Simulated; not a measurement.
# Sn4Au4Mg4, r2SCAN: a self-consistent calculation at fixed positions

Program: an electronic-structure code (development build), plane waves with its own PAW datasets. The cell is strained, with displaced atoms. It was generated, and needn't be a real material.

## Input

Lengths are in Å, energies in eV and positions fractional. Keys for the starting density, mixing and convergence are left out.

```yaml
crystal:
  lattice:
    - [-3.180318, 6.345432, 3.201905]
    - [3.149101, -3.156353, 6.339868]
    - [3.167062, 3.167733, -0.00329]
  atoms:
    - { symbol: Sn, position: [0.9937, 0.99476, 0.023948] }
    - { symbol: Sn, position: [0.999486, 0.516523, 0.48698] }
    - { symbol: Sn, position: [0.505646, 0.740412, 0.745665] }
    - { symbol: Sn, position: [0.513715, 0.256293, 0.24201] }
    - { symbol: Au, position: [0.133372, 0.193815, 0.448892] }
    - { symbol: Au, position: [0.129977, 0.674275, 0.930658] }
    - { symbol: Au, position: [0.619848, 0.940758, 0.16124] }
    - { symbol: Au, position: [0.633734, 0.43621, 0.675783] }
    - { symbol: Mg, position: [0.247812, 0.378107, 0.848057] }
    - { symbol: Mg, position: [0.239213, 0.867336, 0.36792] }
    - { symbol: Mg, position: [0.744609, 0.117194, 0.646158] }
    - { symbol: Mg, position: [0.763378, 0.629524, 0.122431] }
kpoints:
  mp_grid: { grid: [3, 3, 4], shift: [0.5, 0.0, 0.0] }
magnetization:
  spin_polarized: false
scf:
  occupations: { method: gaussian, width: 0.0118 }
  lower_state_search: "off"
hamiltonian:
  pseudopotentials: { kind: paw }
  xc: r2scan
basis:
  ecutwfc: 500
```

## Result

- Free energy: -84519.2484 eV per cell, -7043.2707 eV per atom (its zero depends on the PAW datasets)
- Energy extrapolated to zero smearing: -84519.2481 eV per cell
- Valence electrons: 172
- k-points at the start of the run: 19
- Spin: not polarised

Electrons near each atom are the smooth valence density's integral over a sphere (radii in Å: Sn 1.40, Au 1.40, Mg 1.40). The spheres may overlap, only waves up to 11 Å⁻¹ are summed, and the values aren't ionic charges.

| Atom | Electrons |
|---|---|
| Sn 1 | 12.32 |
| Sn 2 | 12.41 |
| Sn 3 | 12.36 |
| Sn 4 | 12.36 |
| Au 5 | 18.04 |
| Au 6 | 18.18 |
| Au 7 | 18.11 |
| Au 8 | 18.14 |
| Mg 9 | 9.06 |
| Mg 10 | 8.98 |
| Mg 11 | 9.03 |
| Mg 12 | 9.02 |

Long-wave Fourier components of the smooth valence density, as its integral over the cell times exp(-iG·r), in electrons:

| h k l | d, Å | Re | Im |
|---|---|---|---|
| 0 1 0 | 7.640 | -2.92 | 1.31 |
| 1 0 0 | 7.352 | 0.50 | 1.28 |
| 1 -1 0 | 5.808 | -2.02 | -0.50 |
| 1 1 0 | 4.902 | -1.24 | 3.83 |
| 0 0 1 | 4.286 | 0.84 | 1.31 |
| 1 0 1 | 4.284 | -1.22 | 1.19 |
| 0 2 0 | 3.820 | 1.03 | -2.71 |
| 1 -1 1 | 3.820 | -7.78 | 4.58 |
| 0 1 1 | 3.816 | 4.74 | -0.10 |
| 2 0 0 | 3.676 | 4.39 | -56.4 |
| 0 1 -1 | 3.664 | 9.63 | 54.1 |
| 1 1 1 | 3.659 | 5.60 | 51.5 |
| 1 -2 0 | 3.650 | 9.20 | 54.8 |
| 2 -1 0 | 3.554 | 3.67 | -1.88 |

This state isn't known to be the ground state.
